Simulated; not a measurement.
# BaThO3, PBE0 with spin-orbit coupling: a self-consistent calculation at fixed positions

Program: an electronic-structure code (development build), plane waves with its own PAW datasets. The cell is strained, with displaced atoms. It was generated, and needn't be a real material.

## Input

Lengths are in Å, energies in eV and positions fractional. Keys for the starting density, mixing and convergence are left out.

```yaml
crystal:
  lattice:
    - [4.465151, -0.0182, -0.004978]
    - [-0.0182, 4.493688, -0.055244]
    - [-0.004978, -0.055244, 4.496047]
  atoms:
    - { symbol: Ba, position: [0.030471, 0.996039, 0.002599] }
    - { symbol: Th, position: [0.492927, 0.499231, 0.490642] }
    - { symbol: O, position: [0.504823, 0.496436, 0.994742] }
    - { symbol: O, position: [0.998622, 0.523291, 0.509781] }
    - { symbol: O, position: [0.51545, 0.999055, 0.500618] }
kpoints:
  mp_grid: { grid: [2, 2, 2], shift: [0, 0, 0] }
magnetization:
  noncollinear: true
  spin_orbit: true
scf:
  occupations: { method: fermi_dirac }
hamiltonian:
  pseudopotentials: { kind: paw_fr }
  xc: pbe0
basis:
  ecutwfc: 420
```

## Result

The hybrid ran on the mesh above. Its free energy and density were then corrected to a 4×4×4 mesh, by adding the change that a PBE run showed between the two meshes.

- Free energy: -20926.9988 eV per cell, -4185.3998 eV per atom (its zero depends on the PAW datasets)
- Valence electrons: 40
- k-points at the start of the run: 8
- Spin: spinor wavefunctions, with every site's spin moment under 0.01 μB

Electrons near each atom are the smooth valence density's integral over a sphere (radii in Å: Ba 1.40, Th 1.40, O 0.95). The spheres may overlap, only waves up to 11 Å⁻¹ are summed, and the values aren't ionic charges.

| Atom | Electrons |
|---|---|
| Ba 1 | 7.28 |
| Th 2 | 8.89 |
| O 3 | 5.75 |
| O 4 | 5.76 |
| O 5 | 5.75 |

Long-wave Fourier components of the smooth valence density, as its integral over the cell times exp(-iG·r), in electrons:

| h k l | d, Å | Re | Im |
|---|---|---|---|
| 0 0 1 | 4.495 | -6.65 | 0.04 |
| 0 1 0 | 4.493 | -6.60 | 0.83 |
| 1 0 0 | 4.465 | -6.72 | -0.67 |
| 0 1 -1 | 3.217 | 3.47 | -0.49 |
| 1 -1 0 | 3.180 | 3.36 | -1.14 |
| 1 0 -1 | 3.172 | 3.29 | -1.20 |
| 1 0 1 | 3.164 | 3.20 | -0.55 |
| 1 1 0 | 3.154 | 3.30 | 0.67 |
| 0 1 1 | 3.139 | 3.14 | -0.95 |
| 1 -1 1 | 2.615 | 12.0 | -1.02 |
| 1 1 -1 | 2.605 | 12.0 | -1.20 |
| 1 -1 -1 | 2.577 | 11.8 | -0.30 |
| 1 1 1 | 2.559 | 11.7 | -1.85 |
| 0 0 2 | 2.248 | 14.1 | -0.05 |

This state isn't known to be the ground state.
